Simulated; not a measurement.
# O, PBE: a self-consistent calculation at fixed positions

Program: an electronic-structure code (development build), plane waves with its own PAW datasets. The system is an isolated atom, molecule or cluster in a periodic box.

## Input

Lengths are in Å, energies in eV and positions fractional. Keys for the starting density, mixing and convergence are left out.

```yaml
crystal:
  lattice:
    - [8.578873, 0.0, 0.0]
    - [0.0, 7.079527, 0.0]
    - [0.0, 0.0, 7.937168]
  atoms:
    - { symbol: O, position: [0.414199, 0.651076, 0.819343] }
kpoints:
  mp_grid: { grid: [1, 1, 1], shift: [0.0, 0.0, 0.0] }
magnetization:
  spin_polarized: false
scf:
  occupations: { method: fermi_dirac }
  lower_state_search: "off"
hamiltonian:
  pseudopotentials: { kind: paw }
  xc: pbe
basis:
  ecutwfc: 420
```

## Result

- Free energy: -560.3386 eV per cell, -560.3386 eV per atom (its zero depends on the PAW datasets)
- Energy extrapolated to zero smearing: -560.1477 eV per cell
- Valence electrons: 6
- k-points at the start of the run: 1
- Spin: not polarised

Electrons near each atom are the smooth valence density's integral over a sphere (radii in Å: O 0.95). The spheres may overlap, only waves up to 11 Å⁻¹ are summed, and the values aren't ionic charges.

| Atom | Electrons |
|---|---|
| O 1 | 5.00 |

Long-wave Fourier components of the smooth valence density, as its integral over the cell times exp(-iG·r), in electrons:

| h k l | d, Å | Re | Im |
|---|---|---|---|
| 1 0 0 | 8.579 | -4.91 | -2.94 |
| 0 0 1 | 7.937 | 2.39 | 5.14 |
| 0 1 0 | 7.080 | -3.26 | 4.55 |
| 1 0 1 | 5.826 | 0.56 | -5.39 |
| 1 0 -1 | 5.826 | -4.48 | 3.04 |
| 1 1 0 | 5.460 | 4.90 | -2.13 |
| 1 -1 0 | 5.460 | 0.44 | 5.32 |
| 0 1 1 | 5.283 | -5.21 | -0.98 |
| 0 1 -1 | 5.283 | 2.60 | 4.61 |
| 1 1 1 | 4.499 | 3.79 | 3.36 |
| 1 1 -1 | 4.499 | 0.13 | -5.06 |
| 1 -1 1 | 4.499 | -4.40 | 2.51 |
| 1 -1 -1 | 4.499 | 4.75 | 1.75 |
| 2 0 0 | 4.289 | 2.36 | 4.39 |

This state isn't known to be the ground state.
